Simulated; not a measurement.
# Yb2Cu2Sb2, r2SCAN: a self-consistent calculation at fixed positions

Program: an electronic-structure code (development build), plane waves with its own PAW datasets. The cell is a known structure type with other elements put in, then strained and with its atoms displaced. It was generated, and needn't be a real material.

## Input

Lengths are in Å, energies in eV and positions fractional. Keys for the starting density, mixing and convergence are left out.

```yaml
crystal:
  lattice:
    - [4.430493, 0.012585, -0.03096]
    - [-2.204348, 3.766422, 0.021791]
    - [-0.055599, 0.013087, 7.748451]
  atoms:
    - { symbol: Yb, position: [0.002319, 0.007446, 0.24746] }
    - { symbol: Yb, position: [0.018121, 0.015276, 0.751141] }
    - { symbol: Cu, position: [0.339455, 0.67776, 0.046501] }
    - { symbol: Cu, position: [0.656847, 0.329235, 0.545676] }
    - { symbol: Sb, position: [0.30565, 0.657081, 0.478668] }
    - { symbol: Sb, position: [0.656324, 0.321358, 0.977063] }
kpoints:
  mp_grid: { grid: [5, 5, 3], shift: [0.0, 0.5, 0.5] }
magnetization:
  spin_polarized: false
scf:
  occupations: { method: fermi_dirac }
  lower_state_search: standard
hamiltonian:
  pseudopotentials: { kind: paw }
  xc: r2scan
basis:
  ecutwfc: 500
```

## Result

- Free energy: -53876.9355 eV per cell, -8979.4893 eV per atom (its zero depends on the PAW datasets)
- Energy extrapolated to zero smearing: -53876.8761 eV per cell
- Valence electrons: 116
- k-points at the start of the run: 38
- Spin: not polarised

Electrons near each atom are the smooth valence density's integral over a sphere (radii in Å: Yb 1.40, Cu 1.40, Sb 1.40). The spheres may overlap, only waves up to 11 Å⁻¹ are summed, and the values aren't ionic charges.

| Atom | Electrons |
|---|---|
| Yb 1 | 22.05 |
| Yb 2 | 22.07 |
| Cu 3 | 18.66 |
| Cu 4 | 18.65 |
| Sb 5 | 13.38 |
| Sb 6 | 13.39 |

Long-wave Fourier components of the smooth valence density, as its integral over the cell times exp(-iG·r), in electrons:

| h k l | d, Å | Re | Im |
|---|---|---|---|
| 0 0 1 | 7.748 | 0.47 | 0.05 |
| 0 0 2 | 3.874 | 10.1 | -12.1 |
| 1 0 0 | 3.830 | 10.1 | -3.76 |
| 1 -1 0 | 3.811 | 9.46 | -0.89 |
| 0 1 0 | 3.773 | 11.9 | -3.04 |
| 1 0 -1 | 3.448 | 6.74 | -6.96 |
| 1 -1 -1 | 3.438 | -10.4 | 8.94 |
| 1 0 1 | 3.419 | -9.47 | -7.99 |
| 1 -1 1 | 3.401 | 11.2 | 9.72 |
| 0 1 1 | 3.397 | 13.2 | 9.19 |
| 0 1 -1 | 3.387 | -8.91 | 9.36 |
| 1 0 -2 | 2.738 | -50.7 | -4.93 |
| 1 -1 -2 | 2.736 | -51.5 | -5.93 |
| 1 0 2 | 2.709 | -50.5 | 6.96 |

This state isn't known to be the ground state.
